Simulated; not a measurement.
# Co2Sb2S2, r2SCAN: a self-consistent calculation at fixed positions

Program: an electronic-structure code (development build), plane waves with its own PAW datasets. The cell is disordered. It was generated, and needn't be a real material.

## Input

Lengths are in Å, energies in eV and positions fractional. Keys for the starting density, mixing and convergence are left out.

```yaml
crystal:
  lattice:
    - [4.135653, -0.46965, -0.153729]
    - [0.226231, 6.044643, -0.471035]
    - [0.806751, 0.12945, 4.183802]
  atoms:
    - { symbol: Co, position: [0.424646, 0.011449, 0.196306] }
    - { symbol: Co, position: [0.680354, 0.659668, 0.885902] }
    - { symbol: Sb, position: [0.864598, 0.063935, 0.619074] }
    - { symbol: Sb, position: [0.228082, 0.607231, 0.447903] }
    - { symbol: S, position: [0.3579, 0.297559, 0.805078] }
    - { symbol: S, position: [0.853527, 0.331861, 0.154251] }
kpoints:
  mp_grid: { grid: [5, 3, 4], shift: [0.0, 0.5, 0.0] }
magnetization:
  spin_polarized: false
scf:
  occupations: { method: gaussian, width: 0.2527 }
  lower_state_search: "off"
hamiltonian:
  pseudopotentials: { kind: paw }
  xc: r2scan
basis:
  ecutwfc: 500
```

## Result

- Free energy: -25068.1912 eV per cell, -4178.0319 eV per atom (its zero depends on the PAW datasets)
- Energy extrapolated to zero smearing: -25068.0803 eV per cell
- Valence electrons: 76
- k-points at the start of the run: 31
- Spin: not polarised

Electrons near each atom are the smooth valence density's integral over a sphere (radii in Å: Co 1.39, Sb 1.40, S 1.32). The spheres may overlap, only waves up to 11 Å⁻¹ are summed, and the values aren't ionic charges.

| Atom | Electrons |
|---|---|
| Co 1 | 16.48 |
| Co 2 | 16.43 |
| Sb 3 | 13.13 |
| Sb 4 | 13.07 |
| S 5 | 5.49 |
| S 6 | 5.46 |

Long-wave Fourier components of the smooth valence density, as the integral over the cell of the density times exp(-iG·r), in electrons:

| h k l | d, Å | Re | Im |
|---|---|---|---|
| 0 1 0 | 6.049 | 5.17 | 6.26 |
| 0 0 1 | 4.214 | 0.55 | 0.28 |
| 1 0 0 | 4.110 | -10.2 | 3.92 |
| 1 -1 0 | 3.511 | -2.49 | 6.74 |
| 0 1 -1 | 3.505 | 1.65 | 11.1 |
| 0 1 1 | 3.412 | -4.79 | -5.75 |
| 1 1 0 | 3.297 | -6.31 | -4.29 |
| 1 0 1 | 3.183 | -30.4 | 19.0 |
| 0 2 0 | 3.024 | 11.8 | -24.6 |
| 1 -1 1 | 2.907 | 1.58 | 11.1 |
| 1 0 -1 | 2.748 | 3.94 | 2.26 |
| 1 1 1 | 2.735 | -19.0 | -11.0 |
| 1 -1 -1 | 2.528 | 15.2 | -36.4 |
| 1 -2 0 | 2.518 | -8.91 | -8.31 |

This state isn't known to be the ground state. Spin polarisation was switched off, and a magnetic state may lie much lower.
